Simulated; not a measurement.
# ReO6Sr2Zn, a composed functional: a self-consistent calculation at fixed positions

Program: an electronic-structure code (development build), plane waves with its own PAW datasets. The cell matches entry 4031264 of the Crystallography Open Database, at 1.003 times its volume per atom.

## Input

Lengths are in Å, energies in eV and positions fractional. Keys for the starting density, mixing and convergence are left out.

```yaml
crystal:
  lattice:
    - [0.0, 5.583777, 0.0]
    - [5.583777, 0.0, 0.0]
    - [2.791889, 2.791889, -4.006437]
  atoms:
    - { symbol: Re, position: [0.5, 0.5, 0.0] }
    - { symbol: O, position: [0.257, 0.257, 0.486] }
    - { symbol: O, position: [0.743, 0.743, 0.514] }
    - { symbol: O, position: [0.2238, 0.2934, 0.0] }
    - { symbol: O, position: [0.2934, 0.7762, 0.0] }
    - { symbol: O, position: [0.7762, 0.7066, 0.0] }
    - { symbol: O, position: [0.7066, 0.2238, 0.0] }
    - { symbol: Sr, position: [0.75, 0.25, 0.5] }
    - { symbol: Sr, position: [0.25, 0.75, 0.5] }
    - { symbol: Zn, position: [0.0, 0.0, 0.0] }
kpoints:
  mp_grid: { grid: [4, 4, 5], shift: [0.0, 0.0, 0.0] }
magnetization:
  spin_polarized: false
scf:
  occupations: { method: gaussian, width: 0.1413 }
  lower_state_search: "off"
hamiltonian:
  pseudopotentials: { kind: paw }
  xc: { exchange: { rpbe: 0.37, b88: 0.63 }, correlation: lyp }
basis:
  ecutwfc: 420
```

## Result

- Free energy: -24743.6629 eV per cell, -2474.3663 eV per atom (its zero depends on the PAW datasets)
- Energy extrapolated to zero smearing: -24743.6262 eV per cell
- Valence electrons: 83
- k-points at the start of the run: 42
- Spin: not polarised

Electrons near each atom are the smooth valence density's integral over a sphere (radii in Å: Re 1.40, O 0.95, Sr 1.40, Zn 1.40). The spheres may overlap, only waves up to 11 Å⁻¹ are summed, and the values aren't ionic charges.

| Atom | Electrons |
|---|---|
| Re 1 | 14.56 |
| O 2 | 5.74 |
| O 3 | 5.74 |
| O 4 | 5.76 |
| O 5 | 5.76 |
| O 6 | 5.76 |
| O 7 | 5.76 |
| Sr 8 | 8.04 |
| Sr 9 | 8.04 |
| Zn 10 | 11.71 |

Long-wave Fourier components of the smooth valence density, as its integral over the cell times exp(-iG·r), in electrons:

| h k l | d, Å | Re | Im |
|---|---|---|---|
| 0 1 0 | 4.581 | -2.64 | 0.00 |
| 1 0 0 | 4.581 | -2.64 | 0.00 |
| 0 1 1 | 4.581 | -2.64 | 0.00 |
| 1 0 1 | 4.581 | -2.64 | 0.00 |
| 0 0 1 | 4.006 | 17.8 | 0.00 |
| 1 1 1 | 3.948 | 16.8 | 0.00 |
| 1 -1 0 | 3.948 | 16.8 | 0.00 |
| 1 1 0 | 2.812 | 14.7 | 0.00 |
| 1 1 2 | 2.812 | 14.7 | 0.00 |
| 1 -1 1 | 2.812 | 14.7 | 0.00 |
| 1 -1 -1 | 2.812 | 14.7 | 0.00 |
| 0 2 1 | 2.792 | 17.1 | 0.00 |
| 2 0 1 | 2.792 | 17.1 | 0.00 |
| 0 1 -1 | 2.409 | 1.47 | 0.00 |

This state isn't known to be the ground state.
